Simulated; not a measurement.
# NdBi2O4PbCa2Mn2Sb4, r2SCAN: a self-consistent calculation at fixed positions

Program: an electronic-structure code (development build), plane waves with its own PAW datasets. The cell is a stack of two films. It was generated, and needn't be a real material.

## Input

Lengths are in Å, energies in eV and positions fractional. Keys for the starting density, mixing and convergence are left out.

```yaml
crystal:
  lattice:
    - [10.207613, -0.087797, 0.069133]
    - [0.035347, -4.128641, -0.010786]
    - [0.058508, 0.022675, 8.575172]
  atoms:
    - { symbol: Nd, position: [0.321129, 0.449513, 0.283575] }
    - { symbol: Bi, position: [0.00563, 0.959276, 0.339909] }
    - { symbol: Bi, position: [0.653962, 0.95731, 0.192057] }
    - { symbol: O, position: [0.192153, 0.97011, 0.213134] }
    - { symbol: O, position: [0.269007, 0.45575, 0.029489] }
    - { symbol: O, position: [0.465809, 0.001614, 0.326166] }
    - { symbol: O, position: [0.547216, 0.469935, 0.142902] }
    - { symbol: Pb, position: [0.903865, 0.46161, 0.089426] }
    - { symbol: Ca, position: [0.55477, 0.239269, 0.55307] }
    - { symbol: Ca, position: [0.118424, 0.746212, 0.826806] }
    - { symbol: Mn, position: [0.837021, 0.771886, 0.558377] }
    - { symbol: Mn, position: [0.845416, 0.249321, 0.831696] }
    - { symbol: Sb, position: [0.336105, 0.751354, 0.554401] }
    - { symbol: Sb, position: [0.347508, 0.267577, 0.836023] }
    - { symbol: Sb, position: [0.988983, 0.286231, 0.571731] }
    - { symbol: Sb, position: [0.668702, 0.748378, 0.825385] }
kpoints:
  mp_grid: { grid: [2, 4, 2], shift: [0.0, 0.0, 0.5] }
magnetization:
  spin_polarized: false
scf:
  occupations: { method: fermi_dirac, width: 0.0109 }
  lower_state_search: standard
hamiltonian:
  pseudopotentials: { kind: paw }
  xc: r2scan
basis:
  ecutwfc: 500
```

## Result

- Free energy: -83801.8036 eV per cell, -5237.6127 eV per atom (its zero depends on the PAW datasets)
- Energy extrapolated to zero smearing: -83801.8020 eV per cell
- Valence electrons: 192
- k-points at the start of the run: 8
- Spin: not polarised

Electrons near each atom are the smooth valence density's integral over a sphere (radii in Å: Nd 1.40, Bi 1.40, O 0.95, Pb 1.40, Ca 1.40, Mn 1.40, Sb 1.40). The spheres may overlap, only waves up to 11 Å⁻¹ are summed, and the values aren't ionic charges.

| Atom | Electrons |
|---|---|
| Nd 1 | 11.57 |
| Bi 2 | 13.10 |
| Bi 3 | 12.66 |
| O 4 | 5.57 |
| O 5 | 5.66 |
| O 6 | 5.65 |
| O 7 | 5.53 |
| Pb 8 | 12.15 |
| Ca 9 | 8.48 |
| Ca 10 | 8.40 |
| Mn 11 | 14.39 |
| Mn 12 | 14.39 |
| Sb 13 | 13.31 |
| Sb 14 | 13.18 |
| Sb 15 | 13.51 |
| Sb 16 | 13.07 |

Long-wave Fourier components of the smooth valence density, as its integral over the cell times exp(-iG·r), in electrons:

| h k l | d, Å | Re | Im |
|---|---|---|---|
| 1 0 0 | 10.206 | 6.76 | 6.67 |
| 0 0 1 | 8.575 | -8.94 | 3.73 |
| 1 0 1 | 6.610 | -16.5 | 12.0 |
| 1 0 -1 | 6.521 | 5.01 | -0.90 |
| 2 0 0 | 5.103 | -3.18 | 28.2 |
| 2 0 1 | 4.412 | -32.1 | -26.5 |
| 2 0 -1 | 4.359 | -7.81 | 0.93 |
| 0 0 2 | 4.287 | -12.3 | -1.19 |
| 0 1 0 | 4.128 | 0.36 | -0.96 |
| 1 0 2 | 3.972 | 20.6 | 1.46 |
| 1 0 -2 | 3.933 | -0.37 | 2.72 |
| 1 1 0 | 3.850 | -3.84 | 6.89 |
| 1 -1 0 | 3.804 | 5.80 | 12.0 |
| 0 1 -1 | 3.727 | -20.7 | -2.03 |

This state isn't known to be the ground state.
